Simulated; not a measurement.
# Sm3Pt3Mg3, PBE: a self-consistent calculation at fixed positions

Program: an electronic-structure code (development build), plane waves with its own PAW datasets. The cell is strained, with displaced atoms. It was generated, and needn't be a real material.

## Input

Lengths are in Å, energies in eV and positions fractional. Keys for the starting density, mixing and convergence are left out.

```yaml
crystal:
  lattice:
    - [3.711476, 6.373676, -0.030029]
    - [-3.794318, 6.421505, 0.003165]
    - [-0.018286, -0.008544, 4.115073]
  atoms:
    - { symbol: Sm, position: [0.433033, 0.607963, 0.0244] }
    - { symbol: Sm, position: [0.607768, 0.01919, 0.084728] }
    - { symbol: Sm, position: [0.995958, 0.441033, 0.969452] }
    - { symbol: Pt, position: [0.045525, 0.99024, 0.00561] }
    - { symbol: Mg, position: [0.790211, 0.214578, 0.46417] }
    - { symbol: Mg, position: [0.283199, 0.969683, 0.593315] }
    - { symbol: Mg, position: [0.978374, 0.766548, 0.526264] }
    - { symbol: Pt, position: [0.3324, 0.350726, 0.605711] }
    - { symbol: Pt, position: [0.672292, 0.649913, 0.535945] }
kpoints:
  mp_grid: { grid: [3, 3, 5], shift: [0.5, 0.5, 0.0] }
magnetization:
  spin_polarized: false
scf:
  occupations: { method: fermi_dirac }
  lower_state_search: "off"
hamiltonian:
  pseudopotentials: { kind: paw }
  xc: pbe
basis:
  ecutwfc: 420
```

## Result

- Free energy: -68067.0043 eV per cell, -7563.0005 eV per atom (its zero depends on the PAW datasets)
- Energy extrapolated to zero smearing: -68065.8166 eV per cell
- Valence electrons: 132
- k-points at the start of the run: 23
- Spin: not polarised

Electrons near each atom are the smooth valence density's integral over a sphere (radii in Å: Sm 1.40, Pt 1.40, Mg 1.40). The spheres may overlap, only waves up to 11 Å⁻¹ are summed, and the values aren't ionic charges.

| Atom | Electrons |
|---|---|
| Sm 1 | 13.82 |
| Sm 2 | 13.73 |
| Sm 3 | 13.81 |
| Pt 4 | 17.07 |
| Mg 5 | 9.10 |
| Mg 6 | 9.26 |
| Mg 7 | 9.11 |
| Pt 8 | 16.97 |
| Pt 9 | 17.09 |

Long-wave Fourier components of the smooth valence density, as its integral over the cell times exp(-iG·r), in electrons:

| h k l | d, Å | Re | Im |
|---|---|---|---|
| 0 1 0 | 6.510 | -0.87 | 4.92 |
| 1 0 0 | 6.438 | -0.13 | 0.13 |
| 1 1 0 | 6.397 | 1.79 | -2.62 |
| 0 0 1 | 4.115 | -1.44 | 9.89 |
| 1 -1 0 | 3.753 | 15.9 | 2.43 |
| 1 2 0 | 3.729 | 28.2 | 6.57 |
| 2 1 0 | 3.688 | 11.4 | -6.39 |
| 0 1 1 | 3.487 | 9.62 | -9.24 |
| 1 0 -1 | 3.483 | -3.65 | -7.70 |
| 0 1 -1 | 3.470 | 7.05 | 7.25 |
| 1 1 -1 | 3.467 | 6.51 | 4.34 |
| 1 1 1 | 3.454 | 11.0 | -8.12 |
| 1 0 1 | 3.452 | 20.5 | -4.45 |
| 0 2 0 | 3.255 | 15.5 | -2.49 |

This state isn't known to be the ground state.
